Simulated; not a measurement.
# O8Sr4Pr2, r2SCAN: a self-consistent calculation at fixed positions

Program: an electronic-structure code (development build), plane waves with its own PAW datasets. The cell matches entry 1521025 of the Crystallography Open Database, at 1.002 times its volume per atom.

## Input

Lengths are in Å, energies in eV and positions fractional. Keys for the starting density, mixing and convergence are left out.

```yaml
crystal:
  lattice:
    - [6.127134, 0.0, 0.0]
    - [0.0, 10.286394, 0.0]
    - [0.0, 0.0, 3.591573]
  atoms:
    - { symbol: O, position: [0.355, 0.3089, 0.0] }
    - { symbol: O, position: [0.645, 0.6911, 0.0] }
    - { symbol: O, position: [0.855, 0.1911, 0.0] }
    - { symbol: O, position: [0.145, 0.8089, 0.0] }
    - { symbol: Sr, position: [0.0643, 0.32083, 0.5] }
    - { symbol: Sr, position: [0.9357, 0.67917, 0.5] }
    - { symbol: Sr, position: [0.5643, 0.17917, 0.5] }
    - { symbol: Sr, position: [0.4357, 0.82083, 0.5] }
    - { symbol: Pr, position: [0.0, 0.0, 0.0] }
    - { symbol: Pr, position: [0.5, 0.5, 0.0] }
    - { symbol: O, position: [0.2291, 0.0469, 0.5] }
    - { symbol: O, position: [0.7709, 0.9531, 0.5] }
    - { symbol: O, position: [0.7291, 0.4531, 0.5] }
    - { symbol: O, position: [0.2709, 0.5469, 0.5] }
kpoints:
  mp_grid: { grid: [3, 2, 5], shift: [0.0, 0.5, 0.0] }
magnetization:
  spin_polarized: false
scf:
  occupations: { method: fermi_dirac }
  lower_state_search: standard
hamiltonian:
  pseudopotentials: { kind: paw }
  xc: r2scan
basis:
  ecutwfc: 500
```

## Result

- Free energy: -32689.7612 eV per cell, -2334.9829 eV per atom (its zero depends on the PAW datasets)
- Energy extrapolated to zero smearing: -32689.5988 eV per cell
- Valence electrons: 114
- k-points at the start of the run: 6
- Spin: not polarised

Electrons near each atom are the smooth valence density's integral over a sphere (radii in Å: O 0.95, Sr 1.40, Pr 1.40). The spheres may overlap, only waves up to 11 Å⁻¹ are summed, and the values aren't ionic charges.

| Atom | Electrons |
|---|---|
| O 1 | 5.71 |
| O 2 | 5.71 |
| O 3 | 5.71 |
| O 4 | 5.71 |
| Sr 5 | 8.12 |
| Sr 6 | 8.12 |
| Sr 7 | 8.12 |
| Sr 8 | 8.12 |
| Pr 9 | 10.64 |
| Pr 10 | 10.64 |
| O 11 | 5.67 |
| O 12 | 5.67 |
| O 13 | 5.67 |
| O 14 | 5.67 |

Long-wave Fourier components of the smooth valence density, as its integral over the cell times exp(-iG·r), in electrons:

| h k l | d, Å | Re | Im |
|---|---|---|---|
| 1 1 0 | 5.264 | 15.1 | 0.00 |
| 1 -1 0 | 5.264 | 15.1 | 0.00 |
| 0 2 0 | 5.143 | 2.24 | 0.00 |
| 1 2 0 | 3.939 | 7.11 | 0.00 |
| 1 -2 0 | 3.939 | -7.11 | 0.00 |
| 0 0 1 | 3.592 | -8.83 | 0.00 |
| 2 0 0 | 3.064 | 1.89 | 0.00 |
| 1 3 0 | 2.992 | 19.2 | 0.00 |
| 1 -3 0 | 2.992 | 19.2 | 0.00 |
| 1 1 1 | 2.967 | 20.2 | 0.00 |
| 1 1 -1 | 2.967 | 20.2 | 0.00 |
| 1 -1 1 | 2.967 | 20.2 | 0.00 |
| 1 -1 -1 | 2.967 | 20.2 | 0.00 |
| 0 2 1 | 2.945 | -6.28 | 0.00 |

This state isn't known to be the ground state.
